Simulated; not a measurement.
# K2CdSe2O6, PBE: a self-consistent calculation at fixed positions

Program: an electronic-structure code (development build), plane waves with its own PAW datasets. The cell is strained, with displaced atoms. It was generated, and needn't be a real material.

## Input

Lengths are in Å, energies in eV and positions fractional. Keys for the starting density, mixing and convergence are left out.

```yaml
crystal:
  lattice:
    - [5.94337, -0.014528, -0.079258]
    - [-2.984267, 4.98859, 0.201723]
    - [-0.079477, -3.113386, 6.194647]
  atoms:
    - { symbol: K, position: [0.808078, 0.618005, 0.415341] }
    - { symbol: K, position: [0.1983, 0.399477, 0.602698] }
    - { symbol: Cd, position: [0.994086, 0.010543, 0.993752] }
    - { symbol: Se, position: [0.60642, 0.227815, 0.869175] }
    - { symbol: Se, position: [0.394197, 0.752719, 0.128357] }
    - { symbol: O, position: [0.727071, 0.014697, 0.769661] }
    - { symbol: O, position: [0.745581, 0.469923, 0.753221] }
    - { symbol: O, position: [0.27182, 0.998262, 0.752102] }
    - { symbol: O, position: [0.263468, 0.973607, 0.239839] }
    - { symbol: O, position: [0.736088, 0.995045, 0.237382] }
    - { symbol: O, position: [0.239866, 0.515212, 0.23535] }
kpoints:
  mp_grid: { grid: [4, 4, 3], shift: [0.0, 0.5, 0.0] }
magnetization:
  spin_polarized: false
scf:
  occupations: { method: cold, width: 0.0578 }
  lower_state_search: "off"
hamiltonian:
  pseudopotentials: { kind: paw }
  xc: pbe
basis:
  ecutwfc: 420
```

## Result

- Free energy: -25671.4752 eV per cell, -2333.7705 eV per atom (its zero depends on the PAW datasets)
- Energy extrapolated to zero smearing: -25671.4752 eV per cell
- Valence electrons: 106
- k-points at the start of the run: 24
- Spin: not polarised

Electrons near each atom are the smooth valence density's integral over a sphere (radii in Å: K 1.40, Cd 1.40, Se 1.40, O 0.95). The spheres may overlap, only waves up to 11 Å⁻¹ are summed, and the values aren't ionic charges.

| Atom | Electrons |
|---|---|
| K 1 | 7.81 |
| K 2 | 7.82 |
| Cd 3 | 18.60 |
| Se 4 | 16.90 |
| Se 5 | 16.72 |
| O 6 | 5.76 |
| O 7 | 5.71 |
| O 8 | 5.75 |
| O 9 | 5.63 |
| O 10 | 5.72 |
| O 11 | 5.77 |

Long-wave Fourier components of the smooth valence density, as its integral over the cell times exp(-iG·r), in electrons:

| h k l | d, Å | Re | Im |
|---|---|---|---|
| 0 0 1 | 6.291 | 27.0 | 1.56 |
| 1 -1 0 | 5.004 | -2.17 | 3.02 |
| 1 0 0 | 4.930 | -1.70 | 0.56 |
| 0 1 -1 | 4.734 | 0.80 | -2.66 |
| 0 1 0 | 4.523 | 18.8 | -0.27 |
| 1 0 -1 | 4.463 | 13.8 | 0.95 |
| 1 -1 1 | 4.390 | 17.6 | 3.06 |
| 1 -1 -1 | 3.569 | -15.9 | 4.21 |
| 1 0 1 | 3.479 | -15.3 | 0.06 |
| 0 1 -2 | 3.317 | -14.7 | -3.62 |
| 0 0 2 | 3.146 | -10.5 | -0.11 |
| 0 1 1 | 3.106 | 44.0 | -0.27 |
| 1 0 -2 | 3.018 | 41.1 | 0.34 |
| 2 -1 0 | 2.971 | 35.7 | 1.48 |

This state isn't known to be the ground state.
